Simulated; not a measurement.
# B6Bi4, PBE: a self-consistent calculation at fixed positions

Program: an electronic-structure code (development build), plane waves with its own PAW datasets. The cell is disordered. It was generated, and needn't be a real material.

## Input

Lengths are in Å, energies in eV and positions fractional. Keys for the starting density, mixing and convergence are left out.

```yaml
crystal:
  lattice:
    - [5.074071, 0.441592, 0.874206]
    - [0.23323, 6.602942, 0.24442]
    - [1.005779, 1.271426, 6.010809]
  atoms:
    - { symbol: B, position: [0.798948, 0.986103, 0.958313] }
    - { symbol: B, position: [0.431408, 0.21211, 0.02719] }
    - { symbol: B, position: [0.536603, 0.773498, 0.856174] }
    - { symbol: B, position: [0.174916, 0.198672, 0.801829] }
    - { symbol: B, position: [0.14524, 0.461747, 0.190571] }
    - { symbol: B, position: [0.875636, 0.381229, 0.626505] }
    - { symbol: Bi, position: [0.121994, 0.864458, 0.235492] }
    - { symbol: Bi, position: [0.511375, 0.027764, 0.445019] }
    - { symbol: Bi, position: [0.088514, 0.664581, 0.767033] }
    - { symbol: Bi, position: [0.565189, 0.517883, 0.34327] }
kpoints:
  mp_grid: { grid: [4, 3, 3], shift: [0.5, 0.5, 0.5] }
magnetization:
  spin_polarized: false
scf:
  occupations: { method: fermi_dirac }
  lower_state_search: "off"
hamiltonian:
  pseudopotentials: { kind: paw }
  xc: pbe
basis:
  ecutwfc: 420
```

## Result

- Free energy: -50504.4607 eV per cell, -5050.4461 eV per atom (its zero depends on the PAW datasets)
- Energy extrapolated to zero smearing: -50504.3712 eV per cell
- Valence electrons: 78
- k-points at the start of the run: 18
- Spin: not polarised

Electrons near each atom are the smooth valence density's integral over a sphere (radii in Å: B 1.15, Bi 1.40). The spheres may overlap, only waves up to 11 Å⁻¹ are summed, and the values aren't ionic charges.

| Atom | Electrons |
|---|---|
| B 1 | 2.23 |
| B 2 | 2.21 |
| B 3 | 2.22 |
| B 4 | 2.21 |
| B 5 | 2.23 |
| B 6 | 2.13 |
| Bi 7 | 12.83 |
| Bi 8 | 12.81 |
| Bi 9 | 12.78 |
| Bi 10 | 12.76 |

Long-wave Fourier components of the smooth valence density, as its integral over the cell times exp(-iG·r), in electrons:

| h k l | d, Å | Re | Im |
|---|---|---|---|
| 0 1 0 | 6.402 | 1.73 | 15.3 |
| 0 0 1 | 5.716 | -9.70 | -10.5 |
| 1 0 0 | 4.856 | -3.55 | -8.98 |
| 0 1 1 | 4.815 | -1.24 | -2.79 |
| 1 0 1 | 4.476 | 14.9 | 7.68 |
| 1 1 1 | 4.103 | -4.51 | -9.04 |
| 1 1 0 | 3.960 | 4.89 | 7.84 |
| 0 1 -1 | 3.868 | -0.53 | 7.03 |
| 1 -1 0 | 3.784 | -9.00 | -14.5 |
| 1 -1 1 | 3.348 | -2.86 | -7.70 |
| 1 0 -1 | 3.225 | 11.3 | -14.1 |
| 0 2 0 | 3.201 | 9.98 | -2.59 |
| 0 2 1 | 3.094 | -0.09 | -12.0 |
| 1 -1 -1 | 2.992 | 11.2 | 11.3 |

This state isn't known to be the ground state.
